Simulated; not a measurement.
# Hg2P2Br8Li2, a composed functional: a self-consistent calculation at fixed positions

Program: an electronic-structure code (development build), plane waves with its own PAW datasets. The cell is a known structure type with other elements put in, at an estimated volume. It was generated, and needn't be a real material.

## Input

Lengths are in Å, energies in eV and positions fractional. Keys for the starting density, mixing and convergence are left out.

```yaml
crystal:
  lattice:
    - [5.947416, 0.0, 0.0]
    - [0.0, 5.947416, 0.0]
    - [0.0, 0.0, 10.421764]
  atoms:
    - { symbol: Hg, position: [0.5, 0.0, 0.16122] }
    - { symbol: Hg, position: [0.0, 0.5, 0.83878] }
    - { symbol: P, position: [0.0, 0.5, 0.2596] }
    - { symbol: P, position: [0.5, 0.0, 0.7404] }
    - { symbol: Br, position: [0.1845, 0.3155, 0.1388] }
    - { symbol: Br, position: [0.3155, 0.8155, 0.8612] }
    - { symbol: Br, position: [0.8155, 0.6845, 0.1388] }
    - { symbol: Br, position: [0.6845, 0.1845, 0.8612] }
    - { symbol: Br, position: [0.196, 0.696, 0.3699] }
    - { symbol: Br, position: [0.696, 0.804, 0.6301] }
    - { symbol: Br, position: [0.804, 0.304, 0.3699] }
    - { symbol: Br, position: [0.304, 0.196, 0.6301] }
    - { symbol: Li, position: [0.5, 0.5, 0.5] }
    - { symbol: Li, position: [0.0, 0.0, 0.5] }
kpoints:
  mp_grid: { grid: [3, 3, 2], shift: [0.0, 0.0, 0.0] }
magnetization:
  spin_polarized: false
scf:
  occupations: { method: fermi_dirac }
  lower_state_search: "off"
hamiltonian:
  pseudopotentials: { kind: paw }
  xc: { exchange: r2scan, correlation: pbesol }
basis:
  ecutwfc: 500
```

## Result

- Free energy: -52002.0481 eV per cell, -3714.4320 eV per atom (its zero depends on the PAW datasets)
- Energy extrapolated to zero smearing: -52001.9799 eV per cell
- Valence electrons: 112
- k-points at the start of the run: 6
- Spin: not polarised

Electrons near each atom are the smooth valence density's integral over a sphere (radii in Å: Hg 1.40, P 1.39, Br 1.40, Li 1.40). The spheres may overlap, only waves up to 11 Å⁻¹ are summed, and the values aren't ionic charges.

| Atom | Electrons |
|---|---|
| Hg 1 | 18.67 |
| Hg 2 | 18.67 |
| P 3 | 6.32 |
| P 4 | 6.32 |
| Br 5 | 6.48 |
| Br 6 | 6.48 |
| Br 7 | 6.48 |
| Br 8 | 6.48 |
| Br 9 | 6.50 |
| Br 10 | 6.50 |
| Br 11 | 6.50 |
| Br 12 | 6.50 |
| Li 13 | 2.65 |
| Li 14 | 2.65 |

Long-wave Fourier components of the smooth valence density, as its integral over the cell times exp(-iG·r), in electrons:

| h k l | d, Å | Re | Im |
|---|---|---|---|
| 0 0 1 | 10.422 | 13.2 | 0.00 |
| 0 0 2 | 5.211 | -21.9 | 0.00 |
| 0 1 1 | 5.165 | 0.00 | -10.7 |
| 0 1 -1 | 5.165 | 0.00 | 10.7 |
| 1 0 1 | 5.165 | 0.00 | 10.7 |
| 1 0 -1 | 5.165 | 0.00 | -10.7 |
| 1 1 0 | 4.205 | -37.6 | 0.00 |
| 1 -1 0 | 4.205 | -37.6 | 0.00 |
| 0 1 2 | 3.919 | 0.00 | -26.6 |
| 0 1 -2 | 3.919 | 0.00 | 26.6 |
| 1 0 2 | 3.919 | 0.00 | 26.6 |
| 1 0 -2 | 3.919 | 0.00 | -26.6 |
| 1 1 1 | 3.900 | -20.0 | -0.12 |
| 1 1 -1 | 3.900 | -20.0 | 0.12 |

This state isn't known to be the ground state.
